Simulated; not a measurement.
# Eu2Ga2Cd2S8, PBE: a self-consistent calculation at fixed positions

Program: an electronic-structure code (development build), plane waves with its own PAW datasets. The cell is a known structure type with other elements put in, then strained and with its atoms displaced. It was generated, and needn't be a real material.

## Input

Lengths are in Å, energies in eV and positions fractional. Keys for the starting density, mixing and convergence are left out.

```yaml
crystal:
  lattice:
    - [-10.257659, -0.077817, -0.155637]
    - [0.010182, -5.292612, 3.290979]
    - [0.087314, 5.327511, 3.346201]
  atoms:
    - { symbol: Eu, position: [0.018381, 0.024889, 0.012565] }
    - { symbol: Eu, position: [0.504441, 0.01566, 0.02044] }
    - { symbol: Ga, position: [0.73884, 0.715092, 0.33446] }
    - { symbol: Ga, position: [0.260252, 0.302256, 0.727724] }
    - { symbol: Cd, position: [0.771141, 0.347861, 0.681805] }
    - { symbol: Cd, position: [0.235677, 0.696472, 0.380817] }
    - { symbol: S, position: [0.913415, 0.45559, 0.026022] }
    - { symbol: S, position: [0.082445, 0.044545, 0.54896] }
    - { symbol: S, position: [0.579911, 0.531721, 0.052081] }
    - { symbol: S, position: [0.388711, 0.079137, 0.503004] }
    - { symbol: S, position: [0.762989, 0.102796, 0.260511] }
    - { symbol: S, position: [0.265266, 0.303709, 0.078124] }
    - { symbol: S, position: [0.76325, 0.806564, 0.704706] }
    - { symbol: S, position: [0.275054, 0.677995, 0.793162] }
kpoints:
  mp_grid: { grid: [2, 3, 3], shift: [0.0, 0.0, 0.5] }
magnetization:
  spin_polarized: false
scf:
  occupations: { method: fermi_dirac }
  lower_state_search: "off"
hamiltonian:
  pseudopotentials: { kind: paw }
  xc: pbe
basis:
  ecutwfc: 420
```

## Result

- Free energy: -48823.4012 eV per cell, -3487.3858 eV per atom (its zero depends on the PAW datasets)
- Energy extrapolated to zero smearing: -48822.5023 eV per cell
- Valence electrons: 148
- k-points at the start of the run: 10
- Spin: not polarised

Electrons near each atom are the smooth valence density's integral over a sphere (radii in Å: Eu 1.40, Ga 1.40, Cd 1.40, S 1.32). The spheres may overlap, only waves up to 11 Å⁻¹ are summed, and the values aren't ionic charges.

| Atom | Electrons |
|---|---|
| Eu 1 | 14.54 |
| Eu 2 | 14.51 |
| Ga 3 | 12.08 |
| Ga 4 | 12.79 |
| Cd 5 | 18.73 |
| Cd 6 | 18.75 |
| S 7 | 5.26 |
| S 8 | 5.30 |
| S 9 | 5.24 |
| S 10 | 5.50 |
| S 11 | 5.30 |
| S 12 | 5.47 |
| S 13 | 5.35 |
| S 14 | 5.36 |

Long-wave Fourier components of the smooth valence density, as its integral over the cell times exp(-iG·r), in electrons:

| h k l | d, Å | Re | Im |
|---|---|---|---|
| 1 0 0 | 10.254 | 2.45 | -2.22 |
| 0 0 1 | 5.652 | 3.86 | 4.03 |
| 0 1 0 | 5.601 | 6.67 | -3.60 |
| 0 1 -1 | 5.309 | -14.1 | -5.10 |
| 2 0 0 | 5.127 | -39.3 | 2.19 |
| 1 0 -1 | 5.021 | -0.23 | -0.02 |
| 1 -1 0 | 4.952 | -4.55 | -1.95 |
| 1 0 1 | 4.882 | -4.68 | 5.84 |
| 1 1 0 | 4.880 | 5.03 | -7.20 |
| 1 1 -1 | 4.743 | -18.5 | -1.98 |
| 1 -1 1 | 4.687 | 16.1 | 4.93 |
| 2 0 -1 | 3.862 | 53.3 | 6.70 |
| 2 -1 0 | 3.815 | 28.8 | 2.43 |
| 2 1 0 | 3.749 | 48.0 | -11.7 |

This state isn't known to be the ground state.
